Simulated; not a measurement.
# Sb4Mn4, PBE +U: a self-consistent calculation at fixed positions

Program: an electronic-structure code (development build), plane waves with its own PAW datasets. The cell is strained, with displaced atoms. It was generated, and needn't be a real material.

## Input

Lengths are in Å, energies in eV and positions fractional. Keys for the starting density, mixing and convergence are left out.

```yaml
crystal:
  lattice:
    - [1.881369, 3.6264, -5.828533]
    - [-2.022101, 3.483926, -0.137965]
    - [2.249015, 3.391209, 5.814392]
  atoms:
    - { symbol: Sb, position: [0.066378, 0.311812, 0.2935] }
    - { symbol: Sb, position: [0.539619, 0.356883, 0.782488] }
    - { symbol: Sb, position: [0.491503, 0.617332, 0.215751] }
    - { symbol: Sb, position: [0.960318, 0.689885, 0.717616] }
    - { symbol: Mn, position: [0.998539, 0.019859, 0.002291], spin: 4.5 }
    - { symbol: Mn, position: [0.495432, 0.978944, 0.496906], spin: 4.5 }
    - { symbol: Mn, position: [0.261389, 0.962039, 0.77405], spin: 4.5 }
    - { symbol: Mn, position: [0.736324, 0.017776, 0.235305], spin: 4.5 }
kpoints:
  mp_grid: { grid: [3, 5, 3], shift: [0.5, 0.5, 0.0] }
magnetization:
  spin_polarized: true
scf:
  occupations: { method: fermi_dirac }
  lower_state_search: "off"
hamiltonian:
  pseudopotentials: { kind: paw }
  xc: pbe
  hubbard:
    projectors: all-electron-ortho-atomic
    sites: [{ species: Mn, l: d, u: 4.34, j: 0.58 }]
basis:
  ecutwfc: 420
```

## Result

- Free energy: -41525.8957 eV per cell, -5190.7370 eV per atom (its zero depends on the PAW datasets)
- Energy extrapolated to zero smearing: -41525.8634 eV per cell
- Valence electrons: 120
- k-points at the start of the run: 23
- Spin: collinear
- Total spin moment of the cell: about 16.1 μB

Electrons near each atom are the smooth valence density's integral over a sphere (radii in Å: Sb 1.40, Mn 1.40). The spheres may overlap, only waves up to 11 Å⁻¹ are summed, and the values aren't ionic charges. The spin moments are the program's own, from other spheres that don't overlap.

| Atom | Electrons | Spin moment, μB |
|---|---|---|
| Sb 1 | 13.28 | -0.13 |
| Sb 2 | 13.33 | -0.12 |
| Sb 3 | 13.38 | -0.10 |
| Sb 4 | 13.26 | -0.14 |
| Mn 5 | 14.25 | 4.01 |
| Mn 6 | 14.28 | 3.99 |
| Mn 7 | 14.25 | 3.99 |
| Mn 8 | 14.30 | 3.89 |

Long-wave Fourier components of the smooth valence density, as its integral over the cell times exp(-iG·r), in electrons:

| h k l | d, Å | Re | Im |
|---|---|---|---|
| 0 0 1 | 6.148 | 2.56 | -0.31 |
| 1 0 0 | 5.962 | -3.18 | 0.17 |
| 1 0 -1 | 5.809 | 0.97 | -0.50 |
| 1 1 0 | 3.882 | 5.16 | -2.13 |
| 0 1 1 | 3.723 | -6.30 | -1.70 |
| 1 0 1 | 3.546 | 26.8 | 1.96 |
| 0 1 0 | 3.502 | 23.2 | 0.41 |
| 1 1 1 | 3.494 | 24.3 | 3.02 |
| 1 0 -2 | 3.449 | -4.27 | -1.51 |
| 2 0 -1 | 3.351 | 7.02 | -0.73 |
| 1 1 -1 | 3.105 | 30.7 | -2.84 |
| 0 0 2 | 3.074 | -32.0 | 2.25 |
| 2 1 0 | 3.050 | -31.2 | 3.73 |
| 2 0 0 | 2.981 | 30.5 | -5.11 |

This state isn't known to be the ground state.
